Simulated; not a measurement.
# Mn2O4, LDA +U: a self-consistent calculation at fixed positions

Program: an electronic-structure code (development build), plane waves with its own PAW datasets. The cell is a known structure type with other elements put in, at an estimated volume. It was generated, and needn't be a real material.

## Input

Lengths are in Å, energies in eV and positions fractional. Keys for the starting density, mixing and convergence are left out.

```yaml
crystal:
  lattice:
    - [4.42459409, 0.0, 0.0]
    - [0.0, 4.42459409, 0.0]
    - [0.0, 0.0, 2.90851435]
  atoms:
    - { symbol: Mn, position: [0.0, 0.0, 0.0], spin: 3.0 }
    - { symbol: Mn, position: [0.5, 0.5, 0.5], spin: -3.0 }
    - { symbol: O, position: [0.304, 0.304, 0.0] }
    - { symbol: O, position: [0.696, 0.696, 0.0] }
    - { symbol: O, position: [0.804, 0.196, 0.5] }
    - { symbol: O, position: [0.196, 0.804, 0.5] }
kpoints:
  mp_grid: { grid: [4, 4, 6], shift: [0.0, 0.0, 0.0] }
magnetization:
  spin_polarized: true
scf:
  occupations: { method: fermi_dirac }
hamiltonian:
  pseudopotentials: { kind: paw }
  xc: lda
  hubbard:
    projectors: all-electron-ortho-atomic
    sites: [{ species: Mn, l: d, u_eff: 4.55 }]
basis:
  ecutwfc: 420
```

## Result

- Free energy: -9897.1478 eV per cell, -1649.5246 eV per atom (its zero depends on the PAW datasets)
- Energy extrapolated to zero smearing: -9897.1422 eV per cell
- Valence electrons: 54
- k-points at the start of the run: 28
- Spin: collinear
- Total spin moment of the cell: about 0.0 μB

Electrons near each atom are the smooth valence density's integral over a sphere (radii in Å: Mn 1.40, O 0.95). The spheres may overlap, only waves up to 11 Å⁻¹ are summed, and the values aren't ionic charges. The spin moments are the program's own, from other spheres that don't overlap.

| Atom | Electrons | Spin moment, μB |
|---|---|---|
| Mn 1 | 15.73 | 2.64 |
| Mn 2 | 15.73 | -2.64 |
| O 3 | 5.70 | 0.00 |
| O 4 | 5.70 | 0.00 |
| O 5 | 5.70 | 0.00 |
| O 6 | 5.70 | 0.00 |

Long-wave Fourier components of the smooth valence density, as its integral over the cell times exp(-iG·r), in electrons:

| h k l | d, Å | Re | Im |
|---|---|---|---|
| 1 1 0 | 3.129 | 22.7 | 0.00 |
| 1 -1 0 | 3.129 | 22.7 | 0.00 |
| 0 1 1 | 2.430 | 12.6 | 0.00 |
| 0 1 -1 | 2.430 | 12.6 | 0.00 |
| 1 0 1 | 2.430 | 12.6 | 0.00 |
| 1 0 -1 | 2.430 | 12.6 | 0.00 |
| 0 2 0 | 2.212 | 5.82 | 0.00 |
| 2 0 0 | 2.212 | 5.82 | 0.00 |
| 1 1 1 | 2.130 | -11.6 | 0.00 |
| 1 1 -1 | 2.130 | -11.6 | 0.00 |
| 1 -1 1 | 2.130 | 11.6 | 0.00 |
| 1 -1 -1 | 2.130 | 11.6 | 0.00 |
| 1 2 0 | 1.979 | 7.02 | 0.00 |
| 1 -2 0 | 1.979 | -7.02 | 0.00 |

This state isn't known to be the ground state.
